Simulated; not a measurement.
# F8Li4Cs4, r2SCAN: a self-consistent calculation at fixed positions

Program: an electronic-structure code (development build), plane waves with its own PAW datasets. The cell is strained, with displaced atoms. It was generated, and needn't be a real material.

## Input

Lengths are in Å, energies in eV and positions fractional. Keys for the starting density, mixing and convergence are left out.

```yaml
crystal:
  lattice:
    - [5.97097, -0.052595, -0.011735]
    - [3.036418, -5.734427, -0.014693]
    - [0.130859, -0.013415, -7.897264]
  atoms:
    - { symbol: F, position: [0.668702, 0.674046, 0.754706] }
    - { symbol: F, position: [0.33441, 0.333157, 0.248097] }
    - { symbol: Li, position: [0.467259, 0.575207, 0.63194] }
    - { symbol: Li, position: [0.956223, 0.582187, 0.860267] }
    - { symbol: Li, position: [0.544848, 0.415204, 0.359689] }
    - { symbol: Li, position: [0.03999, 0.413289, 0.144579] }
    - { symbol: Cs, position: [0.660163, 0.186796, 0.929199] }
    - { symbol: Cs, position: [0.159327, 0.176546, 0.577612] }
    - { symbol: Cs, position: [0.335075, 0.818217, 0.069604] }
    - { symbol: Cs, position: [0.836417, 0.823323, 0.421538] }
    - { symbol: F, position: [0.149458, 0.694366, 0.75217] }
    - { symbol: F, position: [0.845723, 0.307001, 0.250336] }
    - { symbol: F, position: [0.592932, 0.286791, 0.569704] }
    - { symbol: F, position: [0.104171, 0.288296, 0.925377] }
    - { symbol: F, position: [0.387172, 0.728535, 0.426929] }
    - { symbol: F, position: [0.882914, 0.718555, 0.075028] }
kpoints:
  mp_grid: { grid: [4, 3, 3], shift: [0.0, 0.5, 0.0] }
magnetization:
  spin_polarized: false
scf:
  occupations: { method: methfessel_paxton, width: 0.0189 }
  lower_state_search: "off"
hamiltonian:
  pseudopotentials: { kind: paw }
  xc: r2scan
basis:
  ecutwfc: 500
```

## Result

- Free energy: -30067.0772 eV per cell, -1879.1923 eV per atom (its zero depends on the PAW datasets)
- Energy extrapolated to zero smearing: -30067.0772 eV per cell
- Valence electrons: 104
- k-points at the start of the run: 19
- Spin: not polarised

Electrons near each atom are the smooth valence density's integral over a sphere (radii in Å: F 0.96, Li 1.40, Cs 1.40). The spheres may overlap, only waves up to 11 Å⁻¹ are summed, and the values aren't ionic charges.

| Atom | Electrons |
|---|---|
| F 1 | 6.74 |
| F 2 | 6.75 |
| Li 3 | 4.49 |
| Li 4 | 4.88 |
| Li 5 | 4.56 |
| Li 6 | 4.60 |
| Cs 7 | 6.71 |
| Cs 8 | 6.71 |
| Cs 9 | 6.71 |
| Cs 10 | 6.71 |
| F 11 | 6.73 |
| F 12 | 6.75 |
| F 13 | 6.78 |
| F 14 | 6.77 |
| F 15 | 6.76 |
| F 16 | 6.76 |

Long-wave Fourier components of the smooth valence density, as its integral over the cell times exp(-iG·r), in electrons:

| h k l | d, Å | Re | Im |
|---|---|---|---|
| 0 0 1 | 7.897 | 0.42 | -0.26 |
| 0 1 0 | 5.707 | -14.2 | 0.11 |
| 1 1 0 | 5.329 | 0.40 | 0.01 |
| 1 0 0 | 5.252 | 0.77 | 0.14 |
| 0 1 1 | 4.633 | -7.72 | 0.11 |
| 0 1 -1 | 4.619 | 6.28 | 0.29 |
| 1 1 1 | 4.454 | -12.5 | -0.81 |
| 1 0 1 | 4.403 | 13.8 | 1.01 |
| 1 1 -1 | 4.381 | -13.7 | 0.20 |
| 1 0 -1 | 4.343 | 13.9 | 0.47 |
| 0 0 2 | 3.949 | -0.38 | 0.64 |
| 0 1 2 | 3.252 | 10.9 | -0.07 |
| 0 1 -2 | 3.243 | 12.1 | -0.13 |
| 1 2 0 | 3.235 | 1.35 | -1.09 |

This state isn't known to be the ground state.
